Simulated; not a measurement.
# YV2O8K3, r2SCAN +U: a self-consistent calculation at fixed positions

Program: an electronic-structure code (development build), plane waves with its own PAW datasets. The cell is strained, with displaced atoms. It was generated, and needn't be a real material.

## Input

Lengths are in Å, energies in eV and positions fractional. Keys for the starting density, mixing and convergence are left out.

```yaml
crystal:
  lattice:
    - [5.87801744, 0.00488575, -0.00230285]
    - [-2.93477754, 5.04457893, -0.0048842]
    - [-0.00298351, -0.00902928, 7.49299261]
  atoms:
    - { symbol: "Y", position: [0.99620967, 0.98185434, 0.49457509] }
    - { symbol: V, position: [0.6727384, 0.33248134, 0.75939265] }
    - { symbol: V, position: [0.32480073, 0.67250515, 0.25225899] }
    - { symbol: O, position: [0.664363, 0.32248377, 0.95613171] }
    - { symbol: O, position: [0.33617151, 0.66170277, 0.04922399] }
    - { symbol: O, position: [0.36474319, 0.16085843, 0.67223789] }
    - { symbol: O, position: [0.83941676, 0.1758307, 0.67262194] }
    - { symbol: O, position: [0.81711082, 0.64168539, 0.67735516] }
    - { symbol: O, position: [0.17278287, 0.35408114, 0.32599976] }
    - { symbol: O, position: [0.16542798, 0.83280268, 0.32398614] }
    - { symbol: O, position: [0.64562552, 0.81677921, 0.33453116] }
    - { symbol: K, position: [0.66318594, 0.32303425, 0.2913273] }
    - { symbol: K, position: [0.32399538, 0.65872711, 0.71577996] }
    - { symbol: K, position: [0.99933339, 0.00378047, 0.99353759] }
kpoints:
  mp_grid: { grid: [4, 4, 3], shift: [0.0, 0.0, 0.5] }
magnetization:
  spin_polarized: false
scf:
  occupations: { method: fermi_dirac }
  lower_state_search: "off"
hamiltonian:
  pseudopotentials: { kind: paw }
  xc: r2scan
  hubbard:
    projectors: all-electron-ortho-atomic
    sites: [{ species: V, l: d, u: 4.37, j: 0.86 }]
basis:
  ecutwfc: 500
```

## Result

- Free energy: -18878.7902 eV per cell, -1348.4850 eV per atom (its zero depends on the PAW datasets)
- Energy extrapolated to zero smearing: -18878.7902 eV per cell
- Valence electrons: 112
- k-points at the start of the run: 26
- Spin: not polarised

Electrons near each atom are the smooth valence density's integral over a sphere (radii in Å: Y 1.40, V 1.40, O 0.95, K 1.40). The spheres may overlap, only waves up to 11 Å⁻¹ are summed, and the values aren't ionic charges.

| Atom | Electrons |
|---|---|
| Y 1 | 9.19 |
| V 2 | 15.93 |
| V 3 | 15.57 |
| O 4 | 6.04 |
| O 5 | 5.93 |
| O 6 | 5.79 |
| O 7 | 5.76 |
| O 8 | 5.83 |
| O 9 | 5.79 |
| O 10 | 5.85 |
| O 11 | 5.79 |
| K 12 | 7.86 |
| K 13 | 7.86 |
| K 14 | 7.80 |

Eigenvalues of the Hubbard occupation matrices (for one spin):

- V 2 3d: 0.28 0.28 0.35 0.35 0.40
- V 3 3d: 0.28 0.28 0.34 0.35 0.39

Long-wave Fourier components of the smooth valence density, as its integral over the cell times exp(-iG·r), in electrons:

| h k l | d, Å | Re | Im |
|---|---|---|---|
| 0 0 1 | 7.493 | -9.90 | 0.05 |
| 1 0 0 | 5.083 | -3.63 | 0.22 |
| 1 -1 0 | 5.076 | -6.24 | -0.77 |
| 0 1 0 | 5.047 | -3.89 | 0.32 |
| 1 0 -1 | 4.210 | 12.6 | 0.10 |
| 1 -1 1 | 4.203 | 11.2 | 0.21 |
| 1 0 1 | 4.203 | -24.6 | -0.01 |
| 1 -1 -1 | 4.201 | -23.3 | 0.73 |
| 0 1 -1 | 4.191 | -24.2 | -1.19 |
| 0 1 1 | 4.181 | 12.1 | -1.99 |
| 0 0 2 | 3.747 | -25.7 | 2.65 |
| 1 0 -2 | 3.019 | 18.2 | 0.71 |
| 1 -1 2 | 3.015 | 20.3 | 1.00 |
| 1 -1 -2 | 3.014 | 17.1 | -0.24 |

This state isn't known to be the ground state.
